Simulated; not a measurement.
# H4Co4Si4, r2SCAN: a self-consistent calculation at fixed positions

Program: an electronic-structure code (development build), plane waves with its own PAW datasets. The cell is a known structure type with other elements put in, then strained and with its atoms displaced. It was generated, and needn't be a real material.

## Input

Lengths are in Å, energies in eV and positions fractional. Keys for the starting density, mixing and convergence are left out.

```yaml
crystal:
  lattice:
    - [5.688087, -0.085005, -0.031062]
    - [-0.053526, 3.388493, -0.014954]
    - [-0.036357, -0.027797, 6.38412]
  atoms:
    - { symbol: H, position: [0.982767, 0.252233, 0.176357] }
    - { symbol: H, position: [0.506094, 0.753844, 0.665645] }
    - { symbol: H, position: [0.478307, 0.240832, 0.335944] }
    - { symbol: H, position: [0.01416, 0.733609, 0.834624] }
    - { symbol: Co, position: [0.181473, 0.26051, 0.563325] }
    - { symbol: Co, position: [0.330699, 0.748154, 0.074144] }
    - { symbol: Co, position: [0.678958, 0.254771, 0.930047] }
    - { symbol: Co, position: [0.81492, 0.743835, 0.428499] }
    - { symbol: Si, position: [0.775998, 0.25547, 0.620345] }
    - { symbol: Si, position: [0.732457, 0.749977, 0.118393] }
    - { symbol: Si, position: [0.265273, 0.243432, 0.889509] }
    - { symbol: Si, position: [0.231346, 0.747833, 0.391357] }
kpoints:
  mp_grid: { grid: [3, 5, 3], shift: [0.0, 0.5, 0.0] }
magnetization:
  spin_polarized: false
scf:
  occupations: { method: cold, width: 0.0125 }
  lower_state_search: "off"
hamiltonian:
  pseudopotentials: { kind: paw }
  xc: r2scan
basis:
  ecutwfc: 500
```

## Result

- Free energy: -23135.5845 eV per cell, -1927.9654 eV per atom (its zero depends on the PAW datasets)
- Energy extrapolated to zero smearing: -23135.5844 eV per cell
- Valence electrons: 88
- k-points at the start of the run: 23
- Spin: not polarised

Electrons near each atom are the smooth valence density's integral over a sphere (radii in Å: H 0.66, Co 1.39, Si 1.40). The spheres may overlap, only waves up to 11 Å⁻¹ are summed, and the values aren't ionic charges.

| Atom | Electrons |
|---|---|
| H 1 | 0.48 |
| H 2 | 0.48 |
| H 3 | 0.49 |
| H 4 | 0.49 |
| Co 5 | 17.45 |
| Co 6 | 17.40 |
| Co 7 | 17.41 |
| Co 8 | 17.38 |
| Si 9 | 4.14 |
| Si 10 | 4.25 |
| Si 11 | 4.06 |
| Si 12 | 4.27 |

Long-wave Fourier components of the smooth valence density, as its integral over the cell times exp(-iG·r), in electrons:

| h k l | d, Å | Re | Im |
|---|---|---|---|
| 0 0 1 | 6.384 | -0.44 | -1.08 |
| 1 0 0 | 5.686 | -1.39 | 0.48 |
| 1 0 -1 | 4.270 | -21.7 | 0.34 |
| 1 0 1 | 4.222 | -22.4 | 1.17 |
| 0 1 0 | 3.387 | -2.02 | 0.04 |
| 0 0 2 | 3.192 | 32.8 | 0.48 |
| 0 1 -1 | 3.003 | -21.4 | 0.34 |
| 0 1 1 | 2.981 | 22.8 | -0.18 |
| 1 -1 0 | 2.950 | 0.16 | 1.02 |
| 1 1 0 | 2.871 | -1.02 | -0.95 |
| 2 0 0 | 2.843 | -32.1 | 0.68 |
| 1 0 -2 | 2.797 | 29.8 | -1.22 |
| 1 0 2 | 2.770 | -30.5 | 0.53 |
| 1 -1 1 | 2.680 | -35.5 | -0.94 |

This state isn't known to be the ground state.
